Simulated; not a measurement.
# Sr2Tb2, LDA with spin-orbit coupling: a self-consistent calculation at fixed positions

Program: an electronic-structure code (development build), plane waves with its own PAW datasets. The cell is a known structure type with other elements put in, at an estimated volume. It was generated, and needn't be a real material.

## Input

Lengths are in Å, energies in eV and positions fractional. Keys for the starting density, mixing and convergence are left out.

```yaml
crystal:
  lattice:
    - [0.0, 2.88359869, 2.88359869]
    - [2.88359869, 0.0, 2.88359869]
    - [5.76719738, 5.76719738, 0.0]
  atoms:
    - { symbol: Sr, position: [0.0, 0.0, 0.0] }
    - { symbol: Sr, position: [0.0, 0.0, 0.5] }
    - { symbol: Tb, position: [0.5, 0.5, 0.25], spin: 6, spin_axis: [0.70711, 0.70711, 0.0] }
    - { symbol: Tb, position: [0.5, 0.5, 0.75], spin: 6, spin_axis: [0.70711, 0.70711, 0.0] }
kpoints:
  mp_grid: { grid: [5, 5, 3], shift: [0.5, 0.5, 0.5] }
magnetization:
  noncollinear: true
  spin_orbit: true
scf:
  occupations: { method: gaussian, width: 0.1682 }
hamiltonian:
  pseudopotentials: { kind: paw_fr }
  xc: lda
basis:
  ecutwfc: 420
```

## Result

- Free energy: -26373.8007 eV per cell, -6593.4502 eV per atom (its zero depends on the PAW datasets)
- Energy extrapolated to zero smearing: -26373.6839 eV per cell
- Valence electrons: 58
- k-points at the start of the run: 24
- Spin: spinor wavefunctions
- Total spin moment of the cell: about (6.5, 6.5, -6.5) μB

Electrons near each atom are the smooth valence density's integral over a sphere (radii in Å: Sr 1.40, Tb 1.40). The spheres may overlap, only waves up to 11 Å⁻¹ are summed, and the values aren't ionic charges. The spin moments are the program's own, under a smooth weight round each atom that overlaps its neighbours', so an atom can show some of a neighbour's spin and they needn't add up to the total.

| Atom | Electrons | Spin moment (x, y, z), μB |
|---|---|---|
| Sr 1 | 8.51 | 0.01, 0.01, -0.01 |
| Sr 2 | 8.51 | 0.01, 0.01, -0.01 |
| Tb 3 | 17.12 | 3.11, 3.11, -3.12 |
| Tb 4 | 17.12 | 3.11, 3.11, -3.12 |

Long-wave Fourier components of the smooth valence density, as its integral over the cell times exp(-iG·r), in electrons:

| h k l | d, Å | Re | Im |
|---|---|---|---|
| 1 0 0 | 3.330 | -14.5 | 0.00 |
| 0 0 2 | 3.330 | -14.5 | 0.00 |
| 0 1 0 | 3.330 | -14.5 | 0.00 |
| 1 1 2 | 3.330 | -14.5 | 0.00 |
| 1 0 2 | 2.884 | 30.8 | 0.00 |
| 0 1 2 | 2.884 | 30.8 | 0.00 |
| 1 1 0 | 2.884 | 30.8 | 0.00 |
| 0 1 -2 | 2.039 | 20.6 | 0.00 |
| 1 0 -2 | 2.039 | 20.6 | 0.00 |
| 1 1 4 | 2.039 | 20.6 | 0.00 |
| 1 -1 0 | 2.039 | 20.6 | 0.00 |
| 2 1 2 | 2.039 | 20.6 | 0.00 |
| 1 2 2 | 2.039 | 20.6 | 0.00 |
| 1 0 4 | 1.739 | -9.38 | 0.00 |

This state isn't known to be the ground state. An open f shell has many self-consistent states, and a run often ends in a higher one.
